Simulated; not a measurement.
# Pb2Ti2O6, PBE +U: a self-consistent calculation at fixed positions

Program: an electronic-structure code (development build), plane waves with its own PAW datasets. The cell matches entry 2107533 of the Crystallography Open Database, at 0.984 times its volume per atom.

## Input

Lengths are in Å, energies in eV and positions fractional. Keys for the starting density, mixing and convergence are left out.

```yaml
crystal:
  lattice:
    - [7.8970746, 0.0, 0.0]
    - [0.0, 3.9485373, 0.0]
    - [0.0, 0.0, 3.9485373]
  atoms:
    - { symbol: Pb, position: [0.0, 0.0, 0.0] }
    - { symbol: Pb, position: [0.5, 0.0, 0.0] }
    - { symbol: Ti, position: [0.25, 0.5, 0.5] }
    - { symbol: Ti, position: [0.75, 0.5, 0.5] }
    - { symbol: O, position: [0.0, 0.5, 0.5] }
    - { symbol: O, position: [0.5, 0.5, 0.5] }
    - { symbol: O, position: [0.25, 0.0, 0.5] }
    - { symbol: O, position: [0.75, 0.0, 0.5] }
    - { symbol: O, position: [0.25, 0.5, 0.0] }
    - { symbol: O, position: [0.75, 0.5, 0.0] }
kpoints:
  mp_grid: { grid: [3, 5, 5], shift: [0.5, 0.5, 0.5] }
magnetization:
  spin_polarized: true
scf:
  occupations: { method: cold, width: 0.0241 }
hamiltonian:
  pseudopotentials: { kind: paw }
  xc: pbe
  hubbard:
    projectors: all-electron-ortho-atomic
    sites: [{ species: Ti, l: d, u_eff: 2.64 }]
basis:
  ecutwfc: 420
```

## Result

- Free energy: -32220.1549 eV per cell, -3222.0155 eV per atom (its zero depends on the PAW datasets)
- Energy extrapolated to zero smearing: -32220.1549 eV per cell
- Valence electrons: 88
- k-points at the start of the run: 12
- Spin: collinear, with every site's spin moment under 0.01 μB

Electrons near each atom are the smooth valence density's integral over a sphere (radii in Å: Pb 1.40, Ti 1.40, O 0.95). The spheres may overlap, only waves up to 11 Å⁻¹ are summed, and the values aren't ionic charges.

| Atom | Electrons |
|---|---|
| Pb 1 | 11.79 |
| Pb 2 | 11.79 |
| Ti 3 | 11.80 |
| Ti 4 | 11.80 |
| O 5 | 5.71 |
| O 6 | 5.71 |
| O 7 | 5.71 |
| O 8 | 5.71 |
| O 9 | 5.71 |
| O 10 | 5.71 |

Long-wave Fourier components of the smooth valence density, as its integral over the cell times exp(-iG·r), in electrons:

| h k l | d, Å | Re | Im |
|---|---|---|---|
| 0 0 1 | 3.949 | -8.63 | 0.00 |
| 0 1 0 | 3.949 | -8.63 | 0.00 |
| 2 0 0 | 3.949 | -8.63 | 0.00 |
| 0 1 1 | 2.792 | 18.6 | 0.00 |
| 0 1 -1 | 2.792 | 18.6 | 0.00 |
| 2 0 1 | 2.792 | 18.6 | 0.00 |
| 2 0 -1 | 2.792 | 18.6 | 0.00 |
| 2 1 0 | 2.792 | 18.6 | 0.00 |
| 2 -1 0 | 2.792 | 18.6 | 0.00 |
| 2 1 1 | 2.280 | 21.0 | 0.00 |
| 2 1 -1 | 2.280 | 21.0 | 0.00 |
| 2 -1 1 | 2.280 | 21.0 | 0.00 |
| 2 -1 -1 | 2.280 | 21.0 | 0.00 |
| 0 0 2 | 1.974 | 35.6 | 0.00 |

This state isn't known to be the ground state.
